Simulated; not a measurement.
# Sc2H4, a composed functional: a self-consistent calculation at fixed positions

Program: an electronic-structure code (development build), plane waves with its own PAW datasets. The cell is strained, with displaced atoms. It was generated, and needn't be a real material.

## Input

Lengths are in Å, energies in eV and positions fractional. Keys for the starting density, mixing and convergence are left out.

```yaml
crystal:
  lattice:
    - [-2.416245, 4.993437, 2.642701]
    - [2.246919, 0.062444, 2.348486]
    - [2.239761, 2.373676, 0.069602]
  atoms:
    - { symbol: Sc, position: [0.022461, 0.953566, 0.882477] }
    - { symbol: Sc, position: [0.472752, 0.411629, 0.974372] }
    - { symbol: H, position: [0.117101, 0.271743, 0.343964] }
    - { symbol: H, position: [0.603433, 0.879287, 0.240163] }
    - { symbol: H, position: [0.352592, 0.021437, 0.794753] }
    - { symbol: H, position: [0.911004, 0.541604, 0.746406] }
kpoints:
  mp_grid: { grid: [3, 6, 7], shift: [0.5, 0.0, 0.5] }
magnetization:
  spin_polarized: false
scf:
  occupations: { method: gaussian, width: 0.1618 }
  lower_state_search: "off"
hamiltonian:
  pseudopotentials: { kind: paw }
  xc: { exchange: { rpw86: 0.72, rpbe: 0.28 }, correlation: pbesol }
basis:
  ecutwfc: 420
```

## Result

- Free energy: -4376.0553 eV per cell, -729.3425 eV per atom (its zero depends on the PAW datasets)
- Energy extrapolated to zero smearing: -4376.0455 eV per cell
- Valence electrons: 26
- k-points at the start of the run: 64
- Spin: not polarised

Electrons near each atom are the smooth valence density's integral over a sphere (radii in Å: Sc 1.40, H 0.66). The spheres may overlap, only waves up to 11 Å⁻¹ are summed, and the values aren't ionic charges.

| Atom | Electrons |
|---|---|
| Sc 1 | 10.11 |
| Sc 2 | 9.80 |
| H 3 | 0.88 |
| H 4 | 0.74 |
| H 5 | 0.77 |
| H 6 | 0.75 |

Long-wave Fourier components of the smooth valence density, as its integral over the cell times exp(-iG·r), in electrons:

| h k l | d, Å | Re | Im |
|---|---|---|---|
| 1 0 0 | 5.745 | 0.23 | -3.21 |
| 2 0 0 | 2.873 | 12.1 | 0.28 |
| 1 0 1 | 2.801 | -0.97 | 1.91 |
| 0 1 0 | 2.782 | 1.10 | -1.52 |
| 0 1 1 | 2.749 | -1.29 | 1.12 |
| 1 1 1 | 2.737 | 7.74 | 9.18 |
| 1 -1 0 | 2.651 | 9.82 | -4.32 |
| 0 0 1 | 2.641 | 9.53 | 4.74 |
| 2 0 1 | 2.411 | 6.77 | 5.18 |
| 1 1 0 | 2.379 | 6.63 | 3.04 |
| 1 -1 -1 | 2.284 | 3.80 | -6.54 |
| 2 1 1 | 2.263 | 1.16 | -1.27 |
| 2 -1 0 | 2.151 | -0.62 | -1.98 |
| 1 0 -1 | 2.132 | -2.09 | -3.58 |

This state isn't known to be the ground state.
